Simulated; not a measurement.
# NdMg2Co3, PBE: a self-consistent calculation at fixed positions

Program: an electronic-structure code (development build), plane waves with its own PAW datasets. The cell is a known structure type with other elements put in, then strained and with its atoms displaced. It was generated, and needn't be a real material.

## Input

Lengths are in Å, energies in eV and positions fractional. Keys for the starting density, mixing and convergence are left out.

```yaml
crystal:
  lattice:
    - [5.334858, 0.019726, -0.009041]
    - [-2.650345, 4.6949, -0.028996]
    - [-0.005571, -0.023847, 3.339778]
  atoms:
    - { symbol: Nd, position: [0.007449, 0.010282, 0.004102] }
    - { symbol: Mg, position: [0.362169, 0.664907, 0.014639] }
    - { symbol: Mg, position: [0.65251, 0.333771, 0.070998] }
    - { symbol: Co, position: [0.479723, 0.990895, 0.514249] }
    - { symbol: Co, position: [0.468852, 0.500602, 0.514112] }
    - { symbol: Co, position: [0.945242, 0.483946, 0.53419] }
kpoints:
  mp_grid: { grid: [4, 4, 5], shift: [0.0, 0.0, 0.0] }
magnetization:
  spin_polarized: false
scf:
  occupations: { method: cold, width: 0.0298 }
  lower_state_search: "off"
hamiltonian:
  pseudopotentials: { kind: paw }
  xc: pbe
basis:
  ecutwfc: 420
```

## Result

- Free energy: -26550.9501 eV per cell, -4425.1584 eV per atom (its zero depends on the PAW datasets)
- Energy extrapolated to zero smearing: -26550.9501 eV per cell
- Valence electrons: 85
- k-points at the start of the run: 42
- Spin: not polarised

Electrons near each atom are the smooth valence density's integral over a sphere (radii in Å: Nd 1.40, Mg 1.40, Co 1.39). The spheres may overlap, only waves up to 11 Å⁻¹ are summed, and the values aren't ionic charges.

| Atom | Electrons |
|---|---|
| Nd 1 | 11.65 |
| Mg 2 | 10.27 |
| Mg 3 | 10.33 |
| Co 4 | 16.91 |
| Co 5 | 17.10 |
| Co 6 | 16.89 |

Long-wave Fourier components of the smooth valence density, as its integral over the cell times exp(-iG·r), in electrons:

| h k l | d, Å | Re | Im |
|---|---|---|---|
| 0 1 0 | 4.704 | -13.6 | -1.28 |
| 1 0 0 | 4.655 | -15.9 | 0.25 |
| 1 -1 0 | 4.626 | -11.1 | -1.19 |
| 0 0 1 | 3.340 | -18.0 | 1.07 |
| 0 1 -1 | 2.742 | 12.7 | 1.49 |
| 1 0 -1 | 2.726 | 8.91 | -2.81 |
| 1 -1 1 | 2.713 | 10.8 | 1.01 |
| 1 1 0 | 2.712 | 8.30 | -6.29 |
| 0 1 1 | 2.705 | 8.91 | -0.26 |
| 1 -1 -1 | 2.702 | 14.0 | 3.41 |
| 1 0 1 | 2.701 | 11.6 | 1.73 |
| 1 -2 0 | 2.695 | 7.15 | -1.16 |
| 2 -1 0 | 2.667 | 9.24 | -10.3 |
| 0 2 0 | 2.352 | 30.5 | 2.73 |

This state isn't known to be the ground state.
